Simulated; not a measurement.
# Al2As2, a composed functional: a self-consistent calculation at fixed positions

Program: an electronic-structure code (development build), plane waves with its own PAW datasets. The cell is a known structure type with other elements put in, at an estimated volume. It was generated, and needn't be a real material.

## Input

Lengths are in Å, energies in eV and positions fractional. Keys for the starting density, mixing and convergence are left out.

```yaml
crystal:
  lattice:
    - [1.65919, 2.873801, 0.0]
    - [-1.65919, 2.873801, 0.0]
    - [0.0, 0.0, 6.490669]
  atoms:
    - { symbol: Al, position: [0.0, 0.0, 0.0] }
    - { symbol: Al, position: [0.0, 0.0, 0.5] }
    - { symbol: As, position: [0.33333, 0.33334, 0.25] }
    - { symbol: As, position: [0.66666, 0.66667, 0.75] }
kpoints:
  mp_grid: { grid: [6, 6, 3], shift: [0.0, 0.0, 0.5] }
magnetization:
  spin_polarized: false
scf:
  occupations: { method: fermi_dirac }
  lower_state_search: "off"
hamiltonian:
  pseudopotentials: { kind: paw }
  xc:
    exchange: { pbe: { weight: 1.0, kappa: 1.019, mu: 0.1058 } }
    correlation: pbe
basis:
  ecutwfc: 420
```

## Result

- Free energy: -10635.8123 eV per cell, -2658.9531 eV per atom (its zero depends on the PAW datasets)
- Energy extrapolated to zero smearing: -10635.7799 eV per cell
- Valence electrons: 36
- k-points at the start of the run: 14
- Spin: not polarised

Electrons near each atom are the smooth valence density's integral over a sphere (radii in Å: Al 1.40, As 1.40). The spheres may overlap, only waves up to 11 Å⁻¹ are summed, and the values aren't ionic charges.

| Atom | Electrons |
|---|---|
| Al 1 | 2.43 |
| Al 2 | 2.43 |
| As 3 | 14.47 |
| As 4 | 14.47 |

Long-wave Fourier components of the smooth valence density, as its integral over the cell times exp(-iG·r), in electrons:

| h k l | d, Å | Re | Im |
|---|---|---|---|
| 0 0 2 | 3.245 | -20.0 | 0.00 |
| 1 0 0 | 2.874 | -8.99 | 0.00 |
| 0 1 0 | 2.874 | -8.99 | 0.00 |
| 1 1 0 | 2.874 | -8.99 | 0.00 |
| 1 0 1 | 2.628 | -15.9 | 0.00 |
| 1 0 -1 | 2.628 | 15.9 | 0.00 |
| 0 1 1 | 2.628 | -15.9 | 0.00 |
| 0 1 -1 | 2.628 | 15.9 | 0.00 |
| 1 1 1 | 2.628 | 15.9 | 0.00 |
| 1 1 -1 | 2.628 | -15.9 | 0.00 |
| 1 0 2 | 2.151 | 7.50 | 0.00 |
| 1 0 -2 | 2.151 | 7.50 | 0.00 |
| 0 1 2 | 2.151 | 7.50 | 0.00 |
| 0 1 -2 | 2.151 | 7.50 | 0.00 |

This state isn't known to be the ground state.
